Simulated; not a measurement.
# Co3Mo6B6, a composed functional: a self-consistent calculation at fixed positions

Program: an electronic-structure code (development build), plane waves with its own PAW datasets. The cell is a slab in vacuum. It was generated, and needn't be a real material.

## Input

Lengths are in Å, energies in eV and positions fractional. Keys for the starting density, mixing and convergence are left out.

```yaml
crystal:
  lattice:
    - [4.582989, 0.0, 0.0]
    - [1.149953, 4.355149, 0.0]
    - [0.0, 0.0, 18.321996]
  atoms:
    - { symbol: Co, position: [0.104098, 0.878379, 0.05381] }
    - { symbol: Co, position: [0.421305, 0.579081, 0.194603] }
    - { symbol: Co, position: [0.735673, 0.232167, 0.348476] }
    - { symbol: Mo, position: [0.983746, 0.416475, 0.137363] }
    - { symbol: Mo, position: [0.306547, 0.090456, 0.269828] }
    - { symbol: Mo, position: [0.632556, 0.73718, 0.413703] }
    - { symbol: Mo, position: [0.59117, 0.027351, 0.121612] }
    - { symbol: Mo, position: [0.919844, 0.679839, 0.277111] }
    - { symbol: Mo, position: [0.225261, 0.380252, 0.418842] }
    - { symbol: B, position: [0.773611, 0.231386, 0.02138] }
    - { symbol: B, position: [0.073222, 0.918141, 0.167764] }
    - { symbol: B, position: [0.398671, 0.590929, 0.313656] }
    - { symbol: B, position: [0.488408, 0.518925, 0.07697] }
    - { symbol: B, position: [0.82084, 0.192623, 0.215208] }
    - { symbol: B, position: [0.155104, 0.888439, 0.371807] }
kpoints:
  mp_grid: { grid: [4, 4, 1], shift: [0.0, 0.0, 0.0] }
magnetization:
  spin_polarized: false
scf:
  occupations: { method: fermi_dirac }
  lower_state_search: "off"
hamiltonian:
  pseudopotentials: { kind: paw }
  xc:
    exchange: { pbe: { weight: 1.0, kappa: 0.986, mu: 0.2266 } }
    correlation: lyp
basis:
  ecutwfc: 420
```

## Result

- Free energy: -46094.3510 eV per cell, -3072.9567 eV per atom (its zero depends on the PAW datasets)
- Energy extrapolated to zero smearing: -46094.1147 eV per cell
- Valence electrons: 153
- k-points at the start of the run: 10
- Spin: not polarised

Electrons near each atom are the smooth valence density's integral over a sphere (radii in Å: Co 1.39, Mo 1.40, B 1.15). The spheres may overlap, only waves up to 11 Å⁻¹ are summed, and the values aren't ionic charges.

| Atom | Electrons |
|---|---|
| Co 1 | 16.89 |
| Co 2 | 17.43 |
| Co 3 | 17.17 |
| Mo 4 | 13.03 |
| Mo 5 | 12.87 |
| Mo 6 | 12.69 |
| Mo 7 | 12.85 |
| Mo 8 | 12.85 |
| Mo 9 | 12.59 |
| B 10 | 2.61 |
| B 11 | 3.38 |
| B 12 | 3.25 |
| B 13 | 2.86 |
| B 14 | 3.38 |
| B 15 | 3.08 |

Long-wave Fourier components of the smooth valence density, as its integral over the cell times exp(-iG·r), in electrons:

| h k l | d, Å | Re | Im |
|---|---|---|---|
| 0 0 1 | 18.322 | 7.37 | -108 |
| 0 0 2 | 9.161 | -20.4 | -2.74 |
| 0 0 3 | 6.107 | 4.95 | -29.5 |
| 0 0 4 | 4.580 | -20.8 | -2.04 |
| 1 0 0 | 4.431 | -0.35 | -2.01 |
| 0 1 0 | 4.355 | -2.94 | 2.39 |
| 1 0 1 | 4.307 | 10.7 | -4.15 |
| 1 0 -1 | 4.307 | 10.3 | -12.3 |
| 0 1 1 | 4.237 | 11.3 | 14.9 |
| 0 1 -1 | 4.237 | 12.7 | 3.08 |
| 1 0 2 | 3.989 | -2.98 | -6.41 |
| 1 0 -2 | 3.989 | 19.8 | 2.71 |
| 0 1 2 | 3.933 | 19.8 | 0.08 |
| 0 1 -2 | 3.933 | -1.07 | 8.49 |

This state isn't known to be the ground state.
